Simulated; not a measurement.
# Te4CdAl2, a composed functional: a self-consistent calculation at fixed positions

Program: an electronic-structure code (development build), plane waves with its own PAW datasets. The cell is strained, with displaced atoms. It was generated, and needn't be a real material.

## Input

Lengths are in Å, energies in eV and positions fractional. Keys for the starting density, mixing and convergence are left out.

```yaml
crystal:
  lattice:
    - [-0.032536, 6.210476, 0.058317]
    - [6.17865, -0.032536, 0.117617]
    - [2.953601, 3.029741, -6.127114]
  atoms:
    - { symbol: Te, position: [0.357044, 0.35842, 0.756808] }
    - { symbol: Te, position: [0.617702, 0.093744, 0.259152] }
    - { symbol: Te, position: [0.852467, 0.873973, 0.754399] }
    - { symbol: Te, position: [0.150812, 0.626946, 0.253786] }
    - { symbol: Cd, position: [0.984902, 0.986764, 0.028122] }
    - { symbol: Al, position: [0.738932, 0.2192, 0.531609] }
    - { symbol: Al, position: [0.499648, 0.50283, 0.994228] }
kpoints:
  mp_grid: { grid: [3, 3, 3], shift: [0.0, 0.0, 0.0] }
magnetization:
  spin_polarized: false
scf:
  occupations: { method: fermi_dirac, width: 0.134 }
  lower_state_search: "off"
hamiltonian:
  pseudopotentials: { kind: paw }
  xc:
    exchange: { pbe: { weight: 1.0, kappa: 0.85, mu: 0.2416 } }
    correlation: pbe
basis:
  ecutwfc: 420
```

## Result

- Free energy: -37359.5149 eV per cell, -5337.0736 eV per atom (its zero depends on the PAW datasets)
- Energy extrapolated to zero smearing: -37359.5137 eV per cell
- Valence electrons: 90
- k-points at the start of the run: 14
- Spin: not polarised

Electrons near each atom are the smooth valence density's integral over a sphere (radii in Å: Te 1.40, Cd 1.40, Al 1.40). The spheres may overlap, only waves up to 11 Å⁻¹ are summed, and the values aren't ionic charges.

| Atom | Electrons |
|---|---|
| Te 1 | 14.19 |
| Te 2 | 14.19 |
| Te 3 | 14.27 |
| Te 4 | 14.15 |
| Cd 5 | 18.93 |
| Al 6 | 1.98 |
| Al 7 | 1.96 |

Long-wave Fourier components of the smooth valence density, as the integral over the cell of the density times exp(-iG·r), in electrons:

| h k l | d, Å | Re | Im |
|---|---|---|---|
| 0 0 1 | 6.211 | 17.5 | -2.72 |
| 0 1 0 | 5.616 | 18.8 | 1.08 |
| 1 0 0 | 5.597 | 13.1 | 1.72 |
| 1 0 1 | 5.512 | 13.6 | -1.85 |
| 0 1 1 | 5.447 | 18.1 | -0.76 |
| 1 -1 0 | 4.403 | 16.3 | 5.80 |
| 1 1 1 | 4.354 | 15.9 | -3.77 |
| 1 1 0 | 3.635 | 11.9 | 45.8 |
| 1 -1 1 | 3.615 | 19.8 | 40.4 |
| 1 -1 -1 | 3.569 | 16.2 | -40.0 |
| 0 1 -1 | 3.502 | 10.4 | 5.02 |
| 1 1 2 | 3.499 | 17.5 | -44.7 |
| 1 0 -1 | 3.476 | 15.5 | 1.64 |
| 1 0 2 | 3.415 | 15.2 | -2.81 |

This state isn't known to be the ground state.
